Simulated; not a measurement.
# Sc4Sn8, a composed functional: a self-consistent calculation at fixed positions

Program: an electronic-structure code (development build), plane waves with its own PAW datasets. The cell is strained, with displaced atoms. It was generated, and needn't be a real material.

## Input

Lengths are in Å, energies in eV and positions fractional. Keys for the starting density, mixing and convergence are left out.

```yaml
crystal:
  lattice:
    - [-0.184514, 4.267149, 0.024169]
    - [4.164223, -0.184514, 0.021656]
    - [1.910455, 1.952705, -15.870337]
  atoms:
    - { symbol: Sc, position: [0.495445, 0.215377, 0.610873] }
    - { symbol: Sc, position: [0.19034, 0.492867, 0.087987] }
    - { symbol: Sc, position: [0.581451, 0.779909, 0.399411] }
    - { symbol: Sc, position: [0.791386, 0.488221, 0.917248] }
    - { symbol: Sn, position: [0.237861, 0.021479, 0.932273] }
    - { symbol: Sn, position: [0.001574, 0.234813, 0.436091] }
    - { symbol: Sn, position: [0.744243, 0.935631, 0.052983] }
    - { symbol: Sn, position: [0.94766, 0.66498, 0.571603] }
    - { symbol: Sn, position: [0.622474, 0.321491, 0.244532] }
    - { symbol: Sn, position: [0.362481, 0.669277, 0.767683] }
    - { symbol: Sn, position: [0.914597, 0.053495, 0.747127] }
    - { symbol: Sn, position: [0.091537, 0.859784, 0.255309] }
kpoints:
  mp_grid: { grid: [4, 5, 2], shift: [0.0, 0.0, 0.5] }
magnetization:
  spin_polarized: false
scf:
  occupations: { method: fermi_dirac }
  lower_state_search: "off"
hamiltonian:
  pseudopotentials: { kind: paw }
  xc: { exchange: r2scan, correlation: pbe }
basis:
  ecutwfc: 500
```

## Result

- Free energy: -56870.9239 eV per cell, -4739.2437 eV per atom (its zero depends on the PAW datasets)
- Energy extrapolated to zero smearing: -56870.8376 eV per cell
- Valence electrons: 156
- k-points at the start of the run: 20
- Spin: not polarised

Electrons near each atom are the smooth valence density's integral over a sphere (radii in Å: Sc 1.40, Sn 1.40). The spheres may overlap, only waves up to 11 Å⁻¹ are summed, and the values aren't ionic charges.

| Atom | Electrons |
|---|---|
| Sc 1 | 9.51 |
| Sc 2 | 9.46 |
| Sc 3 | 9.48 |
| Sc 4 | 9.55 |
| Sn 5 | 12.46 |
| Sn 6 | 12.35 |
| Sn 7 | 12.49 |
| Sn 8 | 12.38 |
| Sn 9 | 12.29 |
| Sn 10 | 12.40 |
| Sn 11 | 12.39 |
| Sn 12 | 12.30 |

Long-wave Fourier components of the smooth valence density, as the integral over the cell of the density times exp(-iG·r), in electrons:

| h k l | d, Å | Re | Im |
|---|---|---|---|
| 0 0 1 | 15.892 | 3.31 | 1.94 |
| 0 0 2 | 7.946 | -1.12 | 2.60 |
| 0 0 3 | 5.297 | 6.36 | 1.67 |
| 1 0 0 | 4.224 | 14.1 | 6.33 |
| 1 0 1 | 4.210 | 1.57 | -5.59 |
| 0 1 0 | 4.123 | 9.41 | 4.60 |
| 0 1 1 | 4.111 | 1.71 | 4.83 |
| 0 0 4 | 3.973 | 15.3 | -0.76 |
| 1 0 -1 | 3.965 | -8.22 | -5.57 |
| 1 0 2 | 3.932 | 10.9 | 5.94 |
| 0 1 -1 | 3.880 | 7.68 | 1.78 |
| 0 1 2 | 3.852 | -2.14 | 2.96 |
| 1 0 -2 | 3.555 | 5.67 | 5.07 |
| 1 0 3 | 3.516 | -6.66 | 3.47 |

This state isn't known to be the ground state.
